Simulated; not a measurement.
# Ti2O4Ni2, r2SCAN +U: a self-consistent calculation at fixed positions

Program: an electronic-structure code (development build), plane waves with its own PAW datasets. The cell is a known structure type with other elements put in, at an estimated volume. It was generated, and needn't be a real material.

## Input

Lengths are in Å, energies in eV and positions fractional. Keys for the starting density, mixing and convergence are left out.

```yaml
crystal:
  lattice:
    - [3.00411439, 0.0, 0.0]
    - [-1.50205669, 2.60163987, 0.0]
    - [0.0, 0.0, 11.515435]
  atoms:
    - { symbol: Ti, position: [0.3333, 0.6667, 0.25] }
    - { symbol: Ti, position: [0.6666, 0.3333, 0.75] }
    - { symbol: O, position: [0.3333, 0.6667, 0.0881] }
    - { symbol: O, position: [0.6666, 0.3333, 0.5881] }
    - { symbol: O, position: [0.3333, 0.6667, 0.4119] }
    - { symbol: O, position: [0.6667, 0.3334, 0.9119] }
    - { symbol: Ni, position: [0.0, 0.0, 0.0] }
    - { symbol: Ni, position: [0.0, 0.0, 0.5] }
kpoints:
  mp_grid: { grid: [7, 7, 2], shift: [0.0, 0.0, 0.5] }
magnetization:
  spin_polarized: false
scf:
  occupations: { method: fermi_dirac }
  lower_state_search: "off"
hamiltonian:
  pseudopotentials: { kind: paw }
  xc: r2scan
  hubbard:
    projectors: all-electron-ortho-atomic
    sites:
      - { species: Ni, l: d, u_eff: 5.51 }
      - { species: Ti, l: d, u_eff: 2.37 }
basis:
  ecutwfc: 500
```

## Result

- Free energy: -18963.3267 eV per cell, -2370.4158 eV per atom (its zero depends on the PAW datasets)
- Energy extrapolated to zero smearing: -18963.1467 eV per cell
- Valence electrons: 84
- k-points at the start of the run: 49
- Spin: not polarised

Electrons near each atom are the smooth valence density's integral over a sphere (radii in Å: Ti 1.40, O 0.95, Ni 1.38). The spheres may overlap, only waves up to 11 Å⁻¹ are summed, and the values aren't ionic charges.

| Atom | Electrons |
|---|---|
| Ti 1 | 11.40 |
| Ti 2 | 11.40 |
| O 3 | 5.75 |
| O 4 | 5.75 |
| O 5 | 5.75 |
| O 6 | 5.75 |
| Ni 7 | 18.04 |
| Ni 8 | 18.04 |

Eigenvalues of the Hubbard occupation matrices (for one spin):

- Ti 1 3d: 0.14 0.14 0.33 0.33 0.36
- Ti 2 3d: 0.14 0.14 0.33 0.33 0.36
- Ni 7 3d: 0.61 0.61 0.99 0.99 0.99
- Ni 8 3d: 0.61 0.61 0.99 0.99 0.99

Long-wave Fourier components of the smooth valence density, as its integral over the cell times exp(-iG·r), in electrons:

| h k l | d, Å | Re | Im |
|---|---|---|---|
| 0 0 2 | 5.758 | 22.6 | 0.00 |
| 0 0 4 | 2.879 | 30.1 | 0.00 |
| 0 1 0 | 2.602 | 10.7 | 0.00 |
| 1 0 0 | 2.602 | 10.7 | 0.00 |
| 1 -1 0 | 2.602 | 10.7 | 0.00 |
| 0 1 1 | 2.538 | 18.0 | 0.00 |
| 0 1 -1 | 2.538 | -18.0 | 0.00 |
| 1 0 1 | 2.538 | -18.0 | 0.00 |
| 1 0 -1 | 2.538 | 18.0 | 0.01 |
| 1 -1 1 | 2.538 | 18.0 | 0.01 |
| 1 -1 -1 | 2.538 | -18.0 | -0.01 |
| 0 1 2 | 2.371 | 26.4 | 0.00 |
| 0 1 -2 | 2.371 | 26.4 | 0.00 |
| 1 0 2 | 2.371 | 26.4 | 0.00 |

A later search on this cell and these settings reached a state 86 meV per atom lower, so the state above isn't the ground state.
